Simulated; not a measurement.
# SbCr3O, PBE +U: a self-consistent calculation at fixed positions

Program: an electronic-structure code (development build), plane waves with its own PAW datasets. The cell is a known structure type with other elements put in, then strained and with its atoms displaced. It was generated, and needn't be a real material.

## Input

Lengths are in Å, energies in eV and positions fractional. Keys for the starting density, mixing and convergence are left out.

```yaml
crystal:
  lattice:
    - [4.426038, -0.008517, 0.016784]
    - [-0.008517, 4.419665, 0.035356]
    - [0.016784, 0.035356, 4.346342]
  atoms:
    - { symbol: Sb, position: [0.502022, 0.503106, 0.491457] }
    - { symbol: Cr, position: [0.508421, 0.018225, 0.966131] }
    - { symbol: Cr, position: [0.0141, 0.506401, 0.039048] }
    - { symbol: Cr, position: [0.003499, 0.97776, 0.467675] }
    - { symbol: O, position: [0.981431, 0.96603, 0.028893] }
kpoints:
  mp_grid: { grid: [4, 4, 4], shift: [0.0, 0.5, 0.5] }
magnetization:
  spin_polarized: true
scf:
  occupations: { method: fermi_dirac }
hamiltonian:
  pseudopotentials: { kind: paw }
  xc: pbe
  hubbard:
    projectors: all-electron-ortho-atomic
    sites: [{ species: Cr, l: d, u: 3.85, j: 0.52 }]
basis:
  ecutwfc: 420
```

## Result

- Free energy: -17179.4725 eV per cell, -3435.8945 eV per atom (its zero depends on the PAW datasets)
- Energy extrapolated to zero smearing: -17179.4339 eV per cell
- Valence electrons: 63
- k-points at the start of the run: 32
- Spin: collinear
- Total spin moment of the cell: about 4.1 μB

Electrons near each atom are the smooth valence density's integral over a sphere (radii in Å: Sb 1.40, Cr 1.40, O 0.95). The spheres may overlap, only waves up to 11 Å⁻¹ are summed, and the values aren't ionic charges. The spin moments are the program's own, from other spheres that don't overlap.

| Atom | Electrons | Spin moment, μB |
|---|---|---|
| Sb 1 | 13.17 | -0.08 |
| Cr 2 | 13.05 | 3.41 |
| Cr 3 | 13.14 | -3.26 |
| Cr 4 | 13.24 | 3.04 |
| O 5 | 5.72 | -0.04 |

Long-wave Fourier components of the smooth valence density, as its integral over the cell times exp(-iG·r), in electrons:

| h k l | d, Å | Re | Im |
|---|---|---|---|
| 1 0 0 | 4.426 | 5.02 | 0.10 |
| 0 1 0 | 4.419 | 4.77 | 2.08 |
| 0 0 1 | 4.346 | 4.72 | -4.22 |
| 1 -1 0 | 3.133 | 3.91 | -2.07 |
| 0 1 1 | 3.124 | 4.98 | 0.88 |
| 1 1 0 | 3.121 | 3.91 | 5.20 |
| 1 0 1 | 3.113 | 3.77 | -6.41 |
| 1 0 -1 | 3.089 | 4.27 | 6.95 |
| 0 1 -1 | 3.074 | 3.33 | -3.34 |
| 1 1 1 | 2.555 | -27.9 | 0.47 |
| 1 -1 -1 | 2.549 | -28.0 | 3.33 |
| 1 -1 1 | 2.534 | -28.1 | -1.75 |
| 1 1 -1 | 2.515 | -28.3 | 5.43 |
| 2 0 0 | 2.213 | 32.1 | -1.81 |

This state isn't known to be the ground state.
